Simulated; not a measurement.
# Cu4S2, r2SCAN +U: a self-consistent calculation at fixed positions

Program: an electronic-structure code (development build), plane waves with its own PAW datasets. The cell is a known structure type with other elements put in, at an estimated volume. It was generated, and needn't be a real material.

## Input

Lengths are in Å, energies in eV and positions fractional. Keys for the starting density, mixing and convergence are left out.

```yaml
crystal:
  lattice:
    - [4.76433784, 0.0, 0.0]
    - [0.0, 4.76433784, 0.0]
    - [0.0, 0.0, 4.76433784]
  atoms:
    - { symbol: Cu, position: [0.25, 0.25, 0.25] }
    - { symbol: Cu, position: [0.25, 0.75, 0.75] }
    - { symbol: Cu, position: [0.75, 0.75, 0.25] }
    - { symbol: Cu, position: [0.75, 0.25, 0.75] }
    - { symbol: S, position: [0.0, 0.0, 0.0] }
    - { symbol: S, position: [0.5, 0.5, 0.5] }
kpoints:
  mp_grid: { grid: [4, 4, 4], shift: [0.5, 0.5, 0.5] }
magnetization:
  spin_polarized: false
scf:
  occupations: { method: fermi_dirac }
hamiltonian:
  pseudopotentials: { kind: paw }
  xc: r2scan
  hubbard: { projectors: atomic, sites: [{ species: Cu, l: d, u_eff: 1.88 }] }
basis:
  ecutwfc: 500
```

## Result

- Free energy: -28336.6081 eV per cell, -4722.7680 eV per atom (its zero depends on the PAW datasets)
- Energy extrapolated to zero smearing: -28336.6081 eV per cell
- Valence electrons: 88
- k-points at the start of the run: 4
- Spin: not polarised

Electrons near each atom are the smooth valence density's integral over a sphere (radii in Å: Cu 1.40, S 1.32). The spheres may overlap, only waves up to 11 Å⁻¹ are summed, and the values aren't ionic charges.

| Atom | Electrons |
|---|---|
| Cu 1 | 18.90 |
| Cu 2 | 18.90 |
| Cu 3 | 18.90 |
| Cu 4 | 18.90 |
| S 5 | 6.00 |
| S 6 | 6.00 |

Eigenvalues of the Hubbard occupation matrices (for one spin):

- Cu 1 3d: 0.96 0.99 0.99 1.00 1.00
- Cu 2 3d: 0.96 0.99 0.99 1.00 1.00
- Cu 3 3d: 0.96 0.99 0.99 1.00 1.00
- Cu 4 3d: 0.96 0.99 0.99 1.00 1.00

Long-wave Fourier components of the smooth valence density, as the integral over the cell of the density times exp(-iG·r), in electrons:

| h k l | d, Å | Re | Im |
|---|---|---|---|
| 0 1 1 | 3.369 | 6.29 | 0.00 |
| 0 1 -1 | 3.369 | 6.29 | 0.00 |
| 1 0 1 | 3.369 | 6.29 | 0.00 |
| 1 0 -1 | 3.369 | 6.29 | 0.00 |
| 1 1 0 | 3.369 | 6.29 | 0.00 |
| 1 -1 0 | 3.369 | 6.29 | 0.00 |
| 1 1 1 | 2.751 | 0.00 | 56.0 |
| 1 1 -1 | 2.751 | 0.00 | -56.0 |
| 1 -1 1 | 2.751 | 0.00 | -56.0 |
| 1 -1 -1 | 2.751 | 0.00 | 56.0 |
| 0 0 2 | 2.382 | -48.6 | 0.00 |
| 0 2 0 | 2.382 | -48.6 | 0.00 |
| 2 0 0 | 2.382 | -48.6 | 0.00 |
| 1 1 2 | 1.945 | 1.33 | 0.00 |

This state isn't known to be the ground state.
